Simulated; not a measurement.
# O10La3Be2, r2SCAN: a self-consistent calculation at fixed positions

Program: an electronic-structure code (development build), plane waves with its own PAW datasets. The cell is a known structure type with other elements put in, at an estimated volume. It was generated, and needn't be a real material.

## Input

Lengths are in Å, energies in eV and positions fractional. Keys for the starting density, mixing and convergence are left out.

```yaml
crystal:
  lattice:
    - [3.905662, 3.888361, 0.0]
    - [3.905662, -3.888361, 0.0]
    - [3.02167, 0.0, -6.352175]
  atoms:
    - { symbol: O, position: [0.6754, 0.6754, 0.5267] }
    - { symbol: O, position: [0.3246, 0.3246, 0.4733] }
    - { symbol: O, position: [0.9037, 0.9037, 0.7189] }
    - { symbol: O, position: [0.0963, 0.0963, 0.2811] }
    - { symbol: La, position: [0.25651, 0.74349, 0.5] }
    - { symbol: La, position: [0.74349, 0.25651, 0.5] }
    - { symbol: O, position: [0.4013, 0.8717, 0.7878] }
    - { symbol: O, position: [0.1283, 0.5987, 0.2122] }
    - { symbol: O, position: [0.5987, 0.1283, 0.2122] }
    - { symbol: O, position: [0.8717, 0.4013, 0.7878] }
    - { symbol: La, position: [0.0, 0.0, 0.0] }
    - { symbol: Be, position: [0.63546, 0.63546, 0.82572] }
    - { symbol: Be, position: [0.36454, 0.36454, 0.17428] }
    - { symbol: O, position: [0.6455, 0.6455, 0.0978] }
    - { symbol: O, position: [0.3545, 0.3545, 0.9022] }
kpoints:
  mp_grid: { grid: [4, 4, 3], shift: [0.5, 0.5, 0.0] }
magnetization:
  spin_polarized: false
scf:
  occupations: { method: fermi_dirac, width: 0.1221 }
  lower_state_search: "off"
hamiltonian:
  pseudopotentials: { kind: paw }
  xc: r2scan
basis:
  ecutwfc: 500
```

## Result

- Free energy: -24668.4587 eV per cell, -1644.5639 eV per atom (its zero depends on the PAW datasets)
- Energy extrapolated to zero smearing: -24667.9527 eV per cell
- Valence electrons: 97
- k-points at the start of the run: 16
- Spin: not polarised

Electrons near each atom are the smooth valence density's integral over a sphere (radii in Å: O 0.95, La 1.40, Be 1.31). The spheres may overlap, only waves up to 11 Å⁻¹ are summed, and the values aren't ionic charges.

| Atom | Electrons |
|---|---|
| O 1 | 5.53 |
| O 2 | 5.53 |
| O 3 | 5.62 |
| O 4 | 5.62 |
| La 5 | 8.17 |
| La 6 | 8.17 |
| O 7 | 5.51 |
| O 8 | 5.51 |
| O 9 | 5.51 |
| O 10 | 5.51 |
| La 11 | 8.17 |
| Be 12 | 2.47 |
| Be 13 | 2.47 |
| O 14 | 5.44 |
| O 15 | 5.44 |

Long-wave Fourier components of the smooth valence density, as its integral over the cell times exp(-iG·r), in electrons:

| h k l | d, Å | Re | Im |
|---|---|---|---|
| 0 0 1 | 6.352 | -5.86 | 0.00 |
| 0 1 0 | 5.225 | 1.39 | 0.00 |
| 1 0 0 | 5.225 | 1.39 | 0.00 |
| 0 1 1 | 4.865 | -1.32 | 0.00 |
| 1 0 1 | 4.865 | -1.32 | 0.00 |
| 1 -1 0 | 3.888 | 6.41 | 0.00 |
| 1 1 1 | 3.868 | 3.91 | 0.00 |
| 1 1 0 | 3.527 | 7.53 | 0.00 |
| 0 1 -1 | 3.523 | 7.48 | 0.00 |
| 1 0 -1 | 3.523 | 7.48 | 0.00 |
| 1 -1 1 | 3.316 | 6.57 | 0.00 |
| 1 -1 -1 | 3.316 | 6.57 | 0.00 |
| 0 1 2 | 3.204 | 2.87 | 0.00 |
| 1 0 2 | 3.204 | 2.87 | 0.00 |

This state isn't known to be the ground state.
